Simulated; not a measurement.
# Yb4Rh4Al4, r2SCAN: a self-consistent calculation at fixed positions

Program: an electronic-structure code (development build), plane waves with its own PAW datasets. The cell is strained, with displaced atoms. It was generated, and needn't be a real material.

## Input

Lengths are in Å, energies in eV and positions fractional. Keys for the starting density, mixing and convergence are left out.

```yaml
crystal:
  lattice:
    - [6.791223, 0.004957, 0.131419]
    - [0.003025, 4.159712, 0.001186]
    - [0.153422, 0.002269, 7.85749]
  atoms:
    - { symbol: Yb, position: [0.067361, 0.237811, 0.671596] }
    - { symbol: Yb, position: [0.471944, 0.762626, 0.196828] }
    - { symbol: Yb, position: [0.56027, 0.226321, 0.808884] }
    - { symbol: Yb, position: [0.99273, 0.723192, 0.316905] }
    - { symbol: Rh, position: [0.279073, 0.257244, 0.372498] }
    - { symbol: Rh, position: [0.252489, 0.749907, 0.859233] }
    - { symbol: Rh, position: [0.775175, 0.233102, 0.135669] }
    - { symbol: Rh, position: [0.721026, 0.770243, 0.629324] }
    - { symbol: Al, position: [0.13378, 0.281133, 0.068184] }
    - { symbol: Al, position: [0.365379, 0.741915, 0.548483] }
    - { symbol: Al, position: [0.618242, 0.265113, 0.42532] }
    - { symbol: Al, position: [0.860411, 0.798673, 0.941722] }
kpoints:
  mp_grid: { grid: [3, 4, 3], shift: [0.5, 0.0, 0.0] }
magnetization:
  spin_polarized: false
scf:
  occupations: { method: methfessel_paxton, width: 0.0237 }
  lower_state_search: standard
hamiltonian:
  pseudopotentials: { kind: paw }
  xc: r2scan
basis:
  ecutwfc: 500
```

## Result

- Free energy: -83054.9834 eV per cell, -6921.2486 eV per atom (its zero depends on the PAW datasets)
- Energy extrapolated to zero smearing: -83054.9833 eV per cell
- Valence electrons: 176
- k-points at the start of the run: 19
- Spin: not polarised

Electrons near each atom are the smooth valence density's integral over a sphere (radii in Å: Yb 1.40, Rh 1.40, Al 1.40). The spheres may overlap, only waves up to 11 Å⁻¹ are summed, and the values aren't ionic charges.

| Atom | Electrons |
|---|---|
| Yb 1 | 22.16 |
| Yb 2 | 22.21 |
| Yb 3 | 22.21 |
| Yb 4 | 22.17 |
| Rh 5 | 16.67 |
| Rh 6 | 16.38 |
| Rh 7 | 16.52 |
| Rh 8 | 16.44 |
| Al 9 | 2.23 |
| Al 10 | 2.46 |
| Al 11 | 2.43 |
| Al 12 | 2.23 |

Long-wave Fourier components of the smooth valence density, as its integral over the cell times exp(-iG·r), in electrons:

| h k l | d, Å | Re | Im |
|---|---|---|---|
| 0 0 1 | 7.853 | -5.76 | -1.03 |
| 1 0 0 | 6.787 | -3.71 | -4.04 |
| 1 0 1 | 5.237 | -22.4 | 3.17 |
| 1 0 -1 | 5.039 | -20.5 | 8.46 |
| 0 1 0 | 4.160 | 5.09 | -0.07 |
| 0 0 2 | 3.926 | -53.8 | -0.58 |
| 0 1 1 | 3.677 | 30.6 | 6.50 |
| 0 1 -1 | 3.675 | -25.7 | -5.47 |
| 1 1 0 | 3.549 | -3.63 | 1.96 |
| 1 -1 0 | 3.544 | -7.27 | 5.61 |
| 1 0 2 | 3.458 | 37.3 | -1.46 |
| 2 0 0 | 3.394 | 12.9 | -13.5 |
| 1 0 -2 | 3.343 | -26.7 | 4.33 |
| 1 1 1 | 3.260 | 34.7 | -0.15 |

This state isn't known to be the ground state.
